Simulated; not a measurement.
# Tl2Cl6Ni2, PBE: a self-consistent calculation at fixed positions

Program: an electronic-structure code (development build), plane waves with its own PAW datasets. The cell is a known structure type with other elements put in, then strained and with its atoms displaced. It was generated, and needn't be a real material.

## Input

Lengths are in Å, energies in eV and positions fractional. Keys for the starting density, mixing and convergence are left out.

```yaml
crystal:
  lattice:
    - [6.834966, -0.081374, 0.064922]
    - [-3.487955, 5.907075, 0.059225]
    - [0.05513, 0.089901, 5.62259]
  atoms:
    - { symbol: Tl, position: [0.320231, 0.678723, 0.76957] }
    - { symbol: Tl, position: [0.691371, 0.325287, 0.24322] }
    - { symbol: Cl, position: [0.149541, 0.83381, 0.272027] }
    - { symbol: Cl, position: [0.313553, 0.153924, 0.73538] }
    - { symbol: Cl, position: [0.158223, 0.307629, 0.231102] }
    - { symbol: Cl, position: [0.839835, 0.154517, 0.737018] }
    - { symbol: Cl, position: [0.693209, 0.832557, 0.239] }
    - { symbol: Cl, position: [0.824411, 0.669827, 0.778759] }
    - { symbol: Ni, position: [0.982688, 0.990576, 0.99998] }
    - { symbol: Ni, position: [0.007195, 0.013015, 0.501168] }
kpoints:
  mp_grid: { grid: [3, 3, 3], shift: [0.0, 0.5, 0.0] }
magnetization:
  spin_polarized: false
scf:
  occupations: { method: gaussian, width: 0.1515 }
  lower_state_search: "off"
hamiltonian:
  pseudopotentials: { kind: paw }
  xc: pbe
basis:
  ecutwfc: 420
```

## Result

- Free energy: -41051.0390 eV per cell, -4105.1039 eV per atom (its zero depends on the PAW datasets)
- Energy extrapolated to zero smearing: -41050.9683 eV per cell
- Valence electrons: 104
- k-points at the start of the run: 14
- Spin: not polarised

Electrons near each atom are the smooth valence density's integral over a sphere (radii in Å: Tl 1.40, Cl 1.28, Ni 1.38). The spheres may overlap, only waves up to 11 Å⁻¹ are summed, and the values aren't ionic charges.

| Atom | Electrons |
|---|---|
| Tl 1 | 11.10 |
| Tl 2 | 11.10 |
| Cl 3 | 6.23 |
| Cl 4 | 6.25 |
| Cl 5 | 6.27 |
| Cl 6 | 6.26 |
| Cl 7 | 6.31 |
| Cl 8 | 6.23 |
| Ni 9 | 17.83 |
| Ni 10 | 17.75 |

Long-wave Fourier components of the smooth valence density, as its integral over the cell times exp(-iG·r), in electrons:

| h k l | d, Å | Re | Im |
|---|---|---|---|
| 1 -1 0 | 5.967 | 28.2 | 1.18 |
| 0 1 0 | 5.863 | 30.9 | -0.10 |
| 1 0 0 | 5.842 | 32.5 | 1.98 |
| 0 0 1 | 5.620 | 2.05 | 0.03 |
| 0 1 1 | 4.123 | -10.3 | 3.82 |
| 1 0 1 | 4.118 | 8.56 | 1.57 |
| 1 -1 1 | 4.093 | -6.48 | 1.25 |
| 1 -1 -1 | 4.089 | 7.09 | 1.53 |
| 0 1 -1 | 3.994 | 6.32 | 3.01 |
| 1 0 -1 | 3.985 | -9.45 | 4.25 |
| 1 -2 0 | 3.429 | 35.5 | 1.57 |
| 2 -1 0 | 3.416 | 35.3 | 1.99 |
| 1 1 0 | 3.358 | 35.4 | -0.79 |
| 2 -2 0 | 2.983 | 15.5 | 2.80 |

This state isn't known to be the ground state.
